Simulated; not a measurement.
# F4Gd2Li2, PBE: a self-consistent calculation at fixed positions

Program: an electronic-structure code (development build), plane waves with its own PAW datasets. The cell is a known structure type with other elements put in, at an estimated volume. It was generated, and needn't be a real material.

## Input

Lengths are in Å, energies in eV and positions fractional. Keys for the starting density, mixing and convergence are left out.

```yaml
crystal:
  lattice:
    - [0.0, 4.51364437, 0.0]
    - [4.51364437, 0.0, 0.0]
    - [2.25682268, 2.25682268, -5.0935992]
  atoms:
    - { symbol: F, position: [0.219, 0.219, 0.562] }
    - { symbol: F, position: [0.969, 0.469, 0.062] }
    - { symbol: F, position: [0.531, 0.031, 0.938] }
    - { symbol: F, position: [0.781, 0.781, 0.438] }
    - { symbol: Gd, position: [0.0, 0.0, 0.0], spin: 7.0 }
    - { symbol: Gd, position: [0.75, 0.25, 0.5], spin: -7.0 }
    - { symbol: Li, position: [0.5, 0.5, 0.0] }
    - { symbol: Li, position: [0.25, 0.75, 0.5] }
kpoints:
  mp_grid: { grid: [4, 4, 4], shift: [0.0, 0.0, 0.0] }
magnetization:
  spin_polarized: true
scf:
  occupations: { method: fermi_dirac }
hamiltonian:
  pseudopotentials: { kind: paw }
  xc: pbe
basis:
  ecutwfc: 420
```

## Result

- Free energy: -22311.8402 eV per cell, -2788.9800 eV per atom (its zero depends on the PAW datasets)
- Energy extrapolated to zero smearing: -22311.7026 eV per cell
- Valence electrons: 70
- k-points at the start of the run: 36 (the crystal's symmetry wasn't imposed)
- Spin: collinear
- Total spin moment of the cell: about 0.0 μB

Electrons near each atom are the smooth valence density's integral over a sphere (radii in Å: F 0.96, Gd 1.40, Li 1.40). The spheres may overlap, only waves up to 11 Å⁻¹ are summed, and the values aren't ionic charges. The spin moments are the program's own, from other spheres that don't overlap.

| Atom | Electrons | Spin moment, μB |
|---|---|---|
| F 1 | 6.78 | 0.00 |
| F 2 | 6.78 | 0.00 |
| F 3 | 6.78 | 0.00 |
| F 4 | 6.78 | 0.00 |
| Gd 5 | 16.09 | 6.52 |
| Gd 6 | 16.09 | -6.52 |
| Li 7 | 2.74 | -0.01 |
| Li 8 | 2.74 | 0.01 |

Long-wave Fourier components of the smooth valence density, as its integral over the cell times exp(-iG·r), in electrons:

| h k l | d, Å | Re | Im |
|---|---|---|---|
| 0 1 1 | 4.127 | 13.2 | 13.2 |
| 1 0 1 | 4.127 | 13.2 | -13.2 |
| 0 1 0 | 4.127 | 13.2 | -13.2 |
| 1 0 0 | 4.127 | 13.2 | 13.2 |
| 0 1 2 | 2.714 | 2.27 | -2.27 |
| 1 0 2 | 2.714 | 2.27 | 2.27 |
| 0 1 -1 | 2.714 | 2.27 | 2.27 |
| 1 0 -1 | 2.714 | 2.27 | -2.27 |
| 1 1 2 | 2.705 | 3.68 | 0.00 |
| 1 -1 1 | 2.705 | 3.68 | 0.00 |
| 1 -1 -1 | 2.705 | 3.68 | 0.00 |
| 1 1 0 | 2.705 | 3.68 | 0.00 |
| 0 0 2 | 2.547 | 35.1 | 0.00 |
| 0 2 1 | 2.257 | 36.9 | 0.00 |

This state isn't known to be the ground state.
